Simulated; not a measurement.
# InLi2Au, PBE: a self-consistent calculation at fixed positions

Program: an electronic-structure code (development build), plane waves with its own PAW datasets. The cell matches entry 1510190 of the Crystallography Open Database, at 0.993 times its volume per atom.

## Input

Lengths are in Å, energies in eV and positions fractional. Keys for the starting density, mixing and convergence are left out.

```yaml
crystal:
  lattice:
    - [0.0, 3.225035, 3.225035]
    - [3.225035, 0.0, 3.225035]
    - [3.225035, 3.225035, 0.0]
  atoms:
    - { symbol: In, position: [0.0, 0.0, 0.0] }
    - { symbol: Li, position: [0.25, 0.25, 0.25] }
    - { symbol: Au, position: [0.75, 0.75, 0.75] }
    - { symbol: Li, position: [0.5, 0.5, 0.5] }
kpoints:
  mp_grid: { grid: [5, 5, 5], shift: [0.0, 0.0, 0.0] }
magnetization:
  spin_polarized: false
scf:
  occupations: { method: fermi_dirac }
  lower_state_search: "off"
hamiltonian:
  pseudopotentials: { kind: paw }
  xc: pbe
basis:
  ecutwfc: 420
```

## Result

- Free energy: -19158.4460 eV per cell, -4789.6115 eV per atom (its zero depends on the PAW datasets)
- Energy extrapolated to zero smearing: -19158.4178 eV per cell
- Valence electrons: 38
- k-points at the start of the run: 10
- Spin: not polarised

Electrons near each atom are the smooth valence density's integral over a sphere (radii in Å: In 1.40, Li 1.40, Au 1.40). The spheres may overlap, only waves up to 11 Å⁻¹ are summed, and the values aren't ionic charges.

| Atom | Electrons |
|---|---|
| In 1 | 11.58 |
| Li 2 | 2.75 |
| Au 3 | 17.90 |
| Li 4 | 2.77 |

Long-wave Fourier components of the smooth valence density, as its integral over the cell times exp(-iG·r), in electrons:

| h k l | d, Å | Re | Im |
|---|---|---|---|
| 0 0 1 | 3.724 | 6.81 | 11.7 |
| 0 1 0 | 3.724 | 6.81 | 11.7 |
| 1 0 0 | 3.724 | 6.81 | 11.7 |
| 1 1 1 | 3.724 | 6.81 | -11.7 |
| 0 1 1 | 3.225 | -4.39 | 0.00 |
| 1 0 1 | 3.225 | -4.39 | 0.00 |
| 1 1 0 | 3.225 | -4.39 | 0.00 |
| 0 1 -1 | 2.280 | 17.3 | 0.00 |
| 1 0 -1 | 2.280 | 17.3 | 0.00 |
| 1 1 2 | 2.280 | 17.3 | 0.00 |
| 1 -1 0 | 2.280 | 17.3 | 0.00 |
| 1 2 1 | 2.280 | 17.3 | 0.00 |
| 2 1 1 | 2.280 | 17.3 | 0.00 |
| 0 1 2 | 1.945 | 3.07 | -5.19 |

This state isn't known to be the ground state.
